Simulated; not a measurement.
# Cs2Hg2F6, a composed functional: a self-consistent calculation at fixed positions

Program: an electronic-structure code (development build), plane waves with its own PAW datasets. The cell is a known structure type with other elements put in, at an estimated volume, with no exact symmetry. It was generated, and needn't be a real material.

## Input

Lengths are in Å, energies in eV and positions fractional. Keys for the starting density, mixing and convergence are left out.

```yaml
crystal:
  lattice:
    - [9.15048927, -0.00480101, 0.02341014]
    - [-0.00240051, 4.53009432, 0.00187685]
    - [0.01170458, 0.00187685, 4.5092688]
  atoms:
    - { symbol: Cs, position: [0.993809, 0.00026, 0.965464] }
    - { symbol: Cs, position: [0.49815, 0.014962, 0.973597] }
    - { symbol: Hg, position: [0.245446, 0.478607, 0.492135] }
    - { symbol: Hg, position: [0.744176, 0.51753, 0.492416] }
    - { symbol: F, position: [0.004571, 0.515137, 0.486965] }
    - { symbol: F, position: [0.508293, 0.507431, 0.499407] }
    - { symbol: F, position: [0.253433, 0.030543, 0.518216] }
    - { symbol: F, position: [0.749411, 0.99578, 0.504099] }
    - { symbol: F, position: [0.239496, 0.504416, 0.997076] }
    - { symbol: F, position: [0.752062, 0.512689, 0.98758] }
kpoints:
  mp_grid: { grid: [2, 4, 4], shift: [0.0, 0.0, 0.5] }
magnetization:
  spin_polarized: false
scf:
  occupations: { method: fermi_dirac }
  lower_state_search: "off"
hamiltonian:
  pseudopotentials: { kind: paw }
  xc:
    exchange: { pbe: { weight: 1.0, kappa: 1.14, mu: 0.122 } }
    correlation: pbesol
basis:
  ecutwfc: 420
```

## Result

- Free energy: -43316.1058 eV per cell, -4331.6106 eV per atom (its zero depends on the PAW datasets)
- Energy extrapolated to zero smearing: -43316.1048 eV per cell
- Valence electrons: 100
- k-points at the start of the run: 16
- Spin: not polarised

Electrons near each atom are the smooth valence density's integral over a sphere (radii in Å: Cs 1.40, Hg 1.40, F 0.96). The spheres may overlap, only waves up to 11 Å⁻¹ are summed, and the values aren't ionic charges.

| Atom | Electrons |
|---|---|
| Cs 1 | 6.70 |
| Cs 2 | 6.70 |
| Hg 3 | 18.54 |
| Hg 4 | 18.50 |
| F 5 | 6.65 |
| F 6 | 6.66 |
| F 7 | 6.69 |
| F 8 | 6.66 |
| F 9 | 6.66 |
| F 10 | 6.66 |

Long-wave Fourier components of the smooth valence density, as the integral over the cell of the density times exp(-iG·r), in electrons:

| h k l | d, Å | Re | Im |
|---|---|---|---|
| 1 0 0 | 9.150 | 0.24 | 0.40 |
| 2 0 0 | 4.575 | -33.7 | -3.00 |
| 0 1 0 | 4.530 | -33.6 | -0.34 |
| 0 0 1 | 4.509 | -33.8 | 1.46 |
| 1 -1 0 | 4.061 | 4.84 | -0.60 |
| 1 1 0 | 4.058 | -5.83 | 0.74 |
| 1 0 1 | 4.053 | 0.85 | -0.32 |
| 1 0 -1 | 4.037 | 0.63 | 0.17 |
| 2 -1 0 | 3.221 | 21.5 | 2.64 |
| 2 0 1 | 3.220 | 21.4 | 2.89 |
| 2 1 0 | 3.217 | 21.7 | 4.87 |
| 2 0 -1 | 3.203 | 21.7 | 1.41 |
| 0 1 1 | 3.197 | 21.5 | 3.99 |
| 0 1 -1 | 3.195 | 21.2 | -2.55 |

This state isn't known to be the ground state.
